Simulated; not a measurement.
# In2Se4Tl2, a composed functional: a self-consistent calculation at fixed positions

Program: an electronic-structure code (development build), plane waves with its own PAW datasets. The cell is strained, with displaced atoms. It was generated, and needn't be a real material. It carries a charge of +2 e.

## Input

Lengths are in Å, energies in eV and positions fractional. Keys for the starting density, mixing and convergence are left out.

```yaml
crystal:
  lattice:
    - [-3.888399, 4.095425, 3.442137]
    - [3.90469, -3.894519, 3.224264]
    - [3.977263, 3.983384, -3.205037]
  atoms:
    - { symbol: In, position: [0.767226, 0.223966, 0.526004] }
    - { symbol: In, position: [0.293629, 0.747738, 0.544217] }
    - { symbol: Se, position: [0.715293, 0.206145, 0.859456] }
    - { symbol: Se, position: [0.236672, 0.37133, 0.520541] }
    - { symbol: Se, position: [0.353864, 0.916068, 0.150834] }
    - { symbol: Se, position: [0.788532, 0.650831, 0.480834] }
    - { symbol: Tl, position: [0.306607, 0.270709, 0.021649] }
    - { symbol: Tl, position: [0.752156, 0.749822, 0.032884] }
kpoints:
  mp_grid: { grid: [2, 2, 2], shift: [0, 0, 0] }
magnetization:
  spin_polarized: false
scf:
  occupations: { method: gaussian, width: 0.2628 }
hamiltonian:
  pseudopotentials: { kind: paw }
  xc:
    exchange: pbe
    correlation: pbe
    exx: { coeff: 0.172, omega: 0.321 }
total_charge: 2
basis:
  ecutwfc: 420
```

## Result

The hybrid ran on the mesh above. Its free energy and density were then corrected to a 4×4×3 mesh, by adding the change that a PBE run showed between the two meshes.

- Free energy: -55991.7717 eV per cell, -6998.9715 eV per atom (its zero depends on the PAW datasets)
- Valence electrons: 114
- k-points at the start of the run: 8
- Spin: not polarised

Electrons near each atom are the smooth valence density's integral over a sphere (radii in Å: In 1.40, Se 1.40, Tl 1.40). The spheres may overlap, only waves up to 11 Å⁻¹ are summed, and the values aren't ionic charges.

| Atom | Electrons |
|---|---|
| In 1 | 11.50 |
| In 2 | 11.48 |
| Se 3 | 15.00 |
| Se 4 | 15.03 |
| Se 5 | 14.81 |
| Se 6 | 14.72 |
| Tl 7 | 11.08 |
| Tl 8 | 11.05 |

Long-wave Fourier components of the smooth valence density, as the integral over the cell of the density times exp(-iG·r), in electrons:

| h k l | d, Å | Re | Im |
|---|---|---|---|
| 0 0 1 | 5.700 | -11.0 | 0.69 |
| 1 -1 0 | 5.576 | -8.48 | -1.31 |
| 1 0 0 | 5.291 | -12.1 | 3.19 |
| 0 1 0 | 5.096 | -1.70 | -4.92 |
| 1 0 -1 | 5.076 | 1.12 | -1.64 |
| 0 1 -1 | 4.991 | 5.84 | 1.16 |
| 1 -1 1 | 4.033 | -5.28 | -16.2 |
| 1 -1 -1 | 3.940 | 11.2 | -2.15 |
| 1 1 -1 | 3.329 | 9.48 | -16.1 |
| 1 0 1 | 3.259 | -22.4 | 5.38 |
| 2 -1 0 | 3.207 | 21.5 | -1.40 |
| 0 1 1 | 3.187 | 34.5 | -9.87 |
| 2 -1 -1 | 3.134 | -39.7 | 2.69 |
| 0 1 -2 | 3.111 | -31.5 | 6.25 |

This state isn't known to be the ground state.
